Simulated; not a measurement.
# Ru4Ga12, PBE: a self-consistent calculation at fixed positions

Program: an electronic-structure code (development build), plane waves with its own PAW datasets. The cell is strained, with displaced atoms. It was generated, and needn't be a real material.

## Input

Lengths are in Å, energies in eV and positions fractional. Keys for the starting density, mixing and convergence are left out.

```yaml
crystal:
  lattice:
    - [6.276466, 0.043034, -0.073564]
    - [0.043034, 6.775101, -0.046148]
    - [-0.076215, -0.047812, 6.684697]
  atoms:
    - { symbol: Ru, position: [0.346052, 0.332488, 0.025424], spin: 2.0 }
    - { symbol: Ru, position: [0.150306, 0.836922, 0.500145], spin: 2.0 }
    - { symbol: Ru, position: [0.673387, 0.645458, 0.992798], spin: 2.0 }
    - { symbol: Ru, position: [0.828172, 0.161055, 0.479846], spin: 2.0 }
    - { symbol: Ga, position: [0.015368, 0.529457, 0.012816] }
    - { symbol: Ga, position: [0.986246, 0.511575, 0.499844] }
    - { symbol: Ga, position: [0.483811, 0.023165, 0.493574] }
    - { symbol: Ga, position: [0.50269, 0.014087, 0.994733] }
    - { symbol: Ga, position: [0.172333, 0.168231, 0.281221] }
    - { symbol: Ga, position: [0.332254, 0.657141, 0.778255] }
    - { symbol: Ga, position: [0.842657, 0.797721, 0.264142] }
    - { symbol: Ga, position: [0.645279, 0.355231, 0.761365] }
    - { symbol: Ga, position: [0.650108, 0.342283, 0.232712] }
    - { symbol: Ga, position: [0.857711, 0.85163, 0.733586] }
    - { symbol: Ga, position: [0.346519, 0.671082, 0.243943] }
    - { symbol: Ga, position: [0.141027, 0.170417, 0.742718] }
kpoints:
  mp_grid: { grid: [3, 3, 3], shift: [0.0, 0.0, 0.0] }
magnetization:
  spin_polarized: true
scf:
  occupations: { method: fermi_dirac }
hamiltonian:
  pseudopotentials: { kind: paw }
  xc: pbe
basis:
  ecutwfc: 420
```

## Result

- Free energy: -68914.8471 eV per cell, -4307.1779 eV per atom (its zero depends on the PAW datasets)
- Energy extrapolated to zero smearing: -68914.8215 eV per cell
- Valence electrons: 220
- k-points at the start of the run: 14
- Spin: collinear, with every site's spin moment under 0.01 μB

Electrons near each atom are the smooth valence density's integral over a sphere (radii in Å: Ru 1.40, Ga 1.40). The spheres may overlap, only waves up to 11 Å⁻¹ are summed, and the values aren't ionic charges.

| Atom | Electrons |
|---|---|
| Ru 1 | 15.56 |
| Ru 2 | 15.51 |
| Ru 3 | 15.52 |
| Ru 4 | 15.41 |
| Ga 5 | 12.36 |
| Ga 6 | 12.07 |
| Ga 7 | 12.21 |
| Ga 8 | 12.03 |
| Ga 9 | 12.22 |
| Ga 10 | 12.08 |
| Ga 11 | 12.29 |
| Ga 12 | 12.08 |
| Ga 13 | 12.38 |
| Ga 14 | 12.10 |
| Ga 15 | 12.13 |
| Ga 16 | 12.02 |

Long-wave Fourier components of the smooth valence density, as the integral over the cell of the density times exp(-iG·r), in electrons:

| h k l | d, Å | Re | Im |
|---|---|---|---|
| 0 1 0 | 6.774 | -4.63 | 0.40 |
| 0 0 1 | 6.683 | -0.56 | -4.48 |
| 1 0 0 | 6.275 | 0.52 | -0.73 |
| 0 1 -1 | 4.790 | -30.9 | -0.74 |
| 0 1 1 | 4.725 | -33.8 | 3.95 |
| 1 1 0 | 4.633 | -4.62 | 5.99 |
| 1 0 -1 | 4.628 | -31.0 | -3.08 |
| 1 -1 0 | 4.574 | -2.53 | -13.2 |
| 1 0 1 | 4.523 | -32.1 | 2.16 |
| 1 1 -1 | 3.856 | -27.2 | -3.22 |
| 1 -1 -1 | 3.788 | 30.0 | -1.18 |
| 1 1 1 | 3.762 | -26.2 | 7.43 |
| 1 -1 1 | 3.761 | 24.0 | 2.38 |
| 0 2 0 | 3.387 | -17.1 | -11.1 |

This state isn't known to be the ground state.
